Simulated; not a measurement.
# Co3S2Sn2, PBE: a self-consistent calculation at fixed positions

Program: an electronic-structure code (development build), plane waves with its own PAW datasets. The cell is strained, with displaced atoms. It was generated, and needn't be a real material.

## Input

Lengths are in Å, energies in eV and positions fractional. Keys for the starting density, mixing and convergence are left out.

```yaml
crystal:
  lattice:
    - [2.643305, 4.88556, 0.068735]
    - [-2.819474, 4.987272, -0.098364]
    - [0.195206, -3.304913, 4.403207]
  atoms:
    - { symbol: Co, position: [0.034719, 0.949551, 0.476778] }
    - { symbol: Co, position: [0.469599, 0.021412, 0.487871] }
    - { symbol: Co, position: [0.984207, 0.48973, 0.480587] }
    - { symbol: S, position: [0.269665, 0.268528, 0.85469] }
    - { symbol: S, position: [0.681549, 0.734771, 0.148177] }
    - { symbol: Sn, position: [0.515457, 0.518756, 0.544668] }
    - { symbol: Sn, position: [0.00198, 0.006944, 0.991196] }
kpoints:
  mp_grid: { grid: [4, 4, 4], shift: [0.5, 0.0, 0.0] }
magnetization:
  spin_polarized: false
scf:
  occupations: { method: fermi_dirac }
  lower_state_search: "off"
hamiltonian:
  pseudopotentials: { kind: paw }
  xc: pbe
basis:
  ecutwfc: 420
```

## Result

- Free energy: -29232.4378 eV per cell, -4176.0625 eV per atom (its zero depends on the PAW datasets)
- Energy extrapolated to zero smearing: -29232.3400 eV per cell
- Valence electrons: 91
- k-points at the start of the run: 32
- Spin: not polarised

Electrons near each atom are the smooth valence density's integral over a sphere (radii in Å: Co 1.39, S 1.32, Sn 1.40). The spheres may overlap, only waves up to 11 Å⁻¹ are summed, and the values aren't ionic charges.

| Atom | Electrons |
|---|---|
| Co 1 | 16.87 |
| Co 2 | 17.11 |
| Co 3 | 16.72 |
| S 4 | 5.42 |
| S 5 | 5.57 |
| Sn 6 | 12.21 |
| Sn 7 | 12.23 |

Long-wave Fourier components of the smooth valence density, as its integral over the cell times exp(-iG·r), in electrons:

| h k l | d, Å | Re | Im |
|---|---|---|---|
| 1 1 -1 | 4.627 | 12.6 | -1.19 |
| 1 0 0 | 4.500 | 12.4 | -4.01 |
| 0 1 0 | 4.467 | 13.0 | 2.44 |
| 0 0 1 | 4.387 | -38.3 | -1.61 |
| 0 1 -1 | 4.013 | -0.36 | 0.35 |
| 1 1 0 | 3.939 | -1.24 | -5.33 |
| 1 0 -1 | 3.736 | -0.49 | 6.92 |
| 1 2 -1 | 2.863 | 8.11 | -7.48 |
| 2 1 -1 | 2.772 | 7.62 | 3.01 |
| 1 0 1 | 2.762 | 4.99 | -0.61 |
| 1 1 -2 | 2.743 | 4.89 | 1.59 |
| 1 -1 0 | 2.726 | 5.99 | -9.31 |
| 0 1 1 | 2.653 | 6.09 | -5.20 |
| 1 2 -2 | 2.438 | 13.8 | 1.25 |

This state isn't known to be the ground state.
